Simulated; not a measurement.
# V2O10Na2As2, PBE: a self-consistent calculation at fixed positions

Program: an electronic-structure code (development build), plane waves with its own PAW datasets. The cell is disordered. It was generated, and needn't be a real material.

## Input

Lengths are in Å, energies in eV and positions fractional. Keys for the starting density, mixing and convergence are left out.

```yaml
crystal:
  lattice:
    - [5.991106, 1.346937, -0.677151]
    - [-1.167919, 5.410008, 0.999173]
    - [-0.736186, 0.0034, 5.348485]
  atoms:
    - { symbol: V, position: [0.959435, 0.369592, 0.37585] }
    - { symbol: V, position: [0.498308, 0.479707, 0.896475] }
    - { symbol: O, position: [0.255239, 0.800746, 0.845811] }
    - { symbol: O, position: [0.634028, 0.584071, 0.311761] }
    - { symbol: O, position: [0.162323, 0.3093, 0.916667] }
    - { symbol: O, position: [0.416421, 0.739835, 0.357355] }
    - { symbol: Na, position: [0.611551, 0.959904, 0.005901] }
    - { symbol: Na, position: [0.066416, 0.867763, 0.39307] }
    - { symbol: As, position: [0.718091, 0.776304, 0.615539] }
    - { symbol: As, position: [0.384003, 0.179479, 0.281054] }
    - { symbol: O, position: [0.811417, 0.118293, 0.682443] }
    - { symbol: O, position: [0.014259, 0.815693, 0.955143] }
    - { symbol: O, position: [0.916249, 0.222175, 0.000159] }
    - { symbol: O, position: [0.028159, 0.591961, 0.779971] }
    - { symbol: O, position: [0.111788, 0.078981, 0.743649] }
    - { symbol: O, position: [0.341522, 0.209973, 0.643412] }
kpoints:
  mp_grid: { grid: [3, 3, 4], shift: [0.0, 0.5, 0.5] }
magnetization:
  spin_polarized: false
scf:
  occupations: { method: fermi_dirac }
  lower_state_search: "off"
hamiltonian:
  pseudopotentials: { kind: paw }
  xc: pbe
basis:
  ecutwfc: 420
```

## Result

- Free energy: -24149.2170 eV per cell, -1509.3261 eV per atom (its zero depends on the PAW datasets)
- Energy extrapolated to zero smearing: -24148.9931 eV per cell
- Valence electrons: 134
- k-points at the start of the run: 18
- Spin: not polarised

Electrons near each atom are the smooth valence density's integral over a sphere (radii in Å: V 1.40, O 0.95, Na 1.40, As 1.40). The spheres may overlap, only waves up to 11 Å⁻¹ are summed, and the values aren't ionic charges.

| Atom | Electrons |
|---|---|
| V 1 | 11.68 |
| V 2 | 11.82 |
| O 3 | 5.48 |
| O 4 | 5.54 |
| O 5 | 5.51 |
| O 6 | 5.49 |
| Na 7 | 8.57 |
| Na 8 | 8.60 |
| As 9 | 14.26 |
| As 10 | 13.95 |
| O 11 | 5.49 |
| O 12 | 5.46 |
| O 13 | 5.44 |
| O 14 | 5.50 |
| O 15 | 5.46 |
| O 16 | 5.53 |

Long-wave Fourier components of the smooth valence density, as its integral over the cell times exp(-iG·r), in electrons:

| h k l | d, Å | Re | Im |
|---|---|---|---|
| 1 0 0 | 5.991 | 1.41 | -1.75 |
| 0 1 0 | 5.500 | 5.74 | -1.13 |
| 0 0 1 | 5.125 | -1.25 | 8.74 |
| 1 0 -1 | 4.469 | -0.99 | -13.3 |
| 0 1 1 | 4.213 | -10.6 | -4.28 |
| 1 1 0 | 4.136 | -9.93 | -5.74 |
| 1 -1 0 | 3.973 | 16.0 | -0.39 |
| 1 -1 -1 | 3.759 | 4.75 | -4.16 |
| 1 0 1 | 3.497 | -8.72 | 2.30 |
| 0 1 -1 | 3.412 | 6.72 | -6.85 |
| 1 1 -1 | 3.237 | 18.7 | 3.94 |
| 1 1 1 | 3.200 | 1.83 | 13.0 |
| 2 0 0 | 2.996 | 14.5 | -0.78 |
| 2 0 -1 | 2.914 | -2.30 | 5.19 |

This state isn't known to be the ground state.
